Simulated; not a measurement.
# Sc2Cs2Se5Zn2, PBE: a self-consistent calculation at fixed positions

Program: an electronic-structure code (development build), plane waves with its own PAW datasets. The cell is a crystal's, with a point defect. It was generated, and needn't be a real material.

## Input

Lengths are in Å, energies in eV and positions fractional. Keys for the starting density, mixing and convergence are left out.

```yaml
crystal:
  lattice:
    - [4.042789, -0.00931, -0.016018]
    - [2.039383, -7.818968, -0.007228]
    - [0.042373, 0.00107, -10.274976]
  atoms:
    - { symbol: Sc, position: [0.960612, 0.00448, 0.014767] }
    - { symbol: Sc, position: [0.976677, 0.997917, 0.499509] }
    - { symbol: Cs, position: [0.74837, 0.485208, 0.734789] }
    - { symbol: Cs, position: [0.23114, 0.484134, 0.264996] }
    - { symbol: Se, position: [0.401957, 0.234289, 0.948032] }
    - { symbol: Se, position: [0.605661, 0.777238, 0.447287] }
    - { symbol: Se, position: [0.393638, 0.218465, 0.543211] }
    - { symbol: Se, position: [0.027979, 0.881141, 0.74385] }
    - { symbol: Se, position: [0.959367, 0.098643, 0.250726] }
    - { symbol: Zn, position: [0.426921, 0.088866, 0.741524] }
    - { symbol: Zn, position: [0.512424, 0.935674, 0.240228] }
kpoints:
  mp_grid: { grid: [5, 3, 2], shift: [0.0, 0.5, 0.0] }
magnetization:
  spin_polarized: false
scf:
  occupations: { method: fermi_dirac }
  lower_state_search: "off"
hamiltonian:
  pseudopotentials: { kind: paw }
  xc: pbe
basis:
  ecutwfc: 420
```

## Result

- Free energy: -49608.6400 eV per cell, -4509.8764 eV per atom (its zero depends on the PAW datasets)
- Energy extrapolated to zero smearing: -49608.6291 eV per cell
- Valence electrons: 144
- k-points at the start of the run: 16
- Spin: not polarised

Electrons near each atom are the smooth valence density's integral over a sphere (radii in Å: Sc 1.40, Cs 1.40, Se 1.40, Zn 1.40). The spheres may overlap, only waves up to 11 Å⁻¹ are summed, and the values aren't ionic charges.

| Atom | Electrons |
|---|---|
| Sc 1 | 9.43 |
| Sc 2 | 9.59 |
| Cs 3 | 6.71 |
| Cs 4 | 6.70 |
| Se 5 | 15.09 |
| Se 6 | 15.13 |
| Se 7 | 15.22 |
| Se 8 | 15.09 |
| Se 9 | 15.30 |
| Zn 10 | 11.44 |
| Zn 11 | 11.43 |

Long-wave Fourier components of the smooth valence density, as its integral over the cell times exp(-iG·r), in electrons:

| h k l | d, Å | Re | Im |
|---|---|---|---|
| 0 0 1 | 10.275 | -17.0 | 3.05 |
| 0 1 0 | 7.814 | 55.1 | -16.5 |
| 0 1 -1 | 6.221 | -7.65 | -11.1 |
| 0 1 1 | 6.219 | 2.01 | -16.1 |
| 0 0 2 | 5.137 | -8.77 | 4.82 |
| 0 1 -2 | 4.293 | -0.88 | -7.00 |
| 0 1 2 | 4.292 | -12.8 | -13.7 |
| 1 1 0 | 3.918 | -9.15 | 12.2 |
| 1 0 0 | 3.909 | -8.39 | -6.72 |
| 0 2 0 | 3.907 | 3.72 | -2.53 |
| 1 1 1 | 3.671 | -5.03 | 5.81 |
| 1 0 1 | 3.663 | 16.7 | -8.13 |
| 0 2 -1 | 3.652 | 15.1 | 7.25 |
| 0 2 1 | 3.652 | 4.36 | -11.0 |

This state isn't known to be the ground state.
